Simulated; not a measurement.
# ReBa2O6Ca, PBE: a self-consistent calculation at fixed positions

Program: an electronic-structure code (development build), plane waves with its own PAW datasets. The cell is strained, with displaced atoms. It was generated, and needn't be a real material.

## Input

Lengths are in Å, energies in eV and positions fractional. Keys for the starting density, mixing and convergence are left out.

```yaml
crystal:
  lattice:
    - [-0.006569, 6.059927, -0.111144]
    - [5.949018, -0.006569, -0.028201]
    - [2.991253, 3.105615, -4.379036]
  atoms:
    - { symbol: Re, position: [0.052375, 0.011866, 0.947459] }
    - { symbol: Ba, position: [0.743572, 0.227187, 0.52113] }
    - { symbol: Ba, position: [0.250831, 0.700065, 0.518829] }
    - { symbol: O, position: [0.252178, 0.223952, 0.968445] }
    - { symbol: O, position: [0.204843, 0.728227, 0.994777] }
    - { symbol: O, position: [0.706541, 0.797604, 0.01076] }
    - { symbol: O, position: [0.806387, 0.241265, 0.995275] }
    - { symbol: O, position: [0.241138, 0.261993, 0.502077] }
    - { symbol: O, position: [0.758026, 0.789382, 0.451761] }
    - { symbol: Ca, position: [0.515051, 0.481659, 0.010453] }
kpoints:
  mp_grid: { grid: [4, 4, 4], shift: [0.5, 0.0, 0.0] }
magnetization:
  spin_polarized: false
scf:
  occupations: { method: fermi_dirac }
  lower_state_search: "off"
hamiltonian:
  pseudopotentials: { kind: paw }
  xc: pbe
basis:
  ecutwfc: 420
```

## Result

- Free energy: -27997.3226 eV per cell, -2799.7323 eV per atom (its zero depends on the PAW datasets)
- Energy extrapolated to zero smearing: -27997.2238 eV per cell
- Valence electrons: 81
- k-points at the start of the run: 32
- Spin: not polarised

Electrons near each atom are the smooth valence density's integral over a sphere (radii in Å: Re 1.40, Ba 1.40, O 0.95, Ca 1.40). The spheres may overlap, only waves up to 11 Å⁻¹ are summed, and the values aren't ionic charges.

| Atom | Electrons |
|---|---|
| Re 1 | 14.19 |
| Ba 2 | 7.36 |
| Ba 3 | 7.39 |
| O 4 | 5.72 |
| O 5 | 5.68 |
| O 6 | 5.62 |
| O 7 | 5.66 |
| O 8 | 5.71 |
| O 9 | 5.57 |
| Ca 10 | 8.80 |

Long-wave Fourier components of the smooth valence density, as the integral over the cell of the density times exp(-iG·r), in electrons:

| h k l | d, Å | Re | Im |
|---|---|---|---|
| 1 0 1 | 5.042 | 8.60 | 1.46 |
| 0 1 1 | 4.917 | 8.79 | 2.44 |
| 0 1 0 | 4.873 | 5.66 | -2.20 |
| 1 0 0 | 4.871 | 5.26 | -2.98 |
| 0 0 1 | 4.307 | 16.7 | 3.89 |
| 1 -1 0 | 4.249 | 16.5 | 3.25 |
| 1 1 1 | 4.239 | 16.8 | -3.03 |
| 1 1 2 | 3.071 | 11.9 | -0.42 |
| 1 -1 1 | 3.054 | 11.6 | -2.84 |
| 2 0 1 | 3.028 | 13.3 | -5.92 |
| 1 -1 -1 | 2.997 | 9.26 | -3.49 |
| 0 2 1 | 2.974 | 12.4 | 1.50 |
| 1 1 0 | 2.973 | 10.0 | -0.01 |
| 1 0 2 | 2.632 | 3.05 | 3.18 |

This state isn't known to be the ground state.
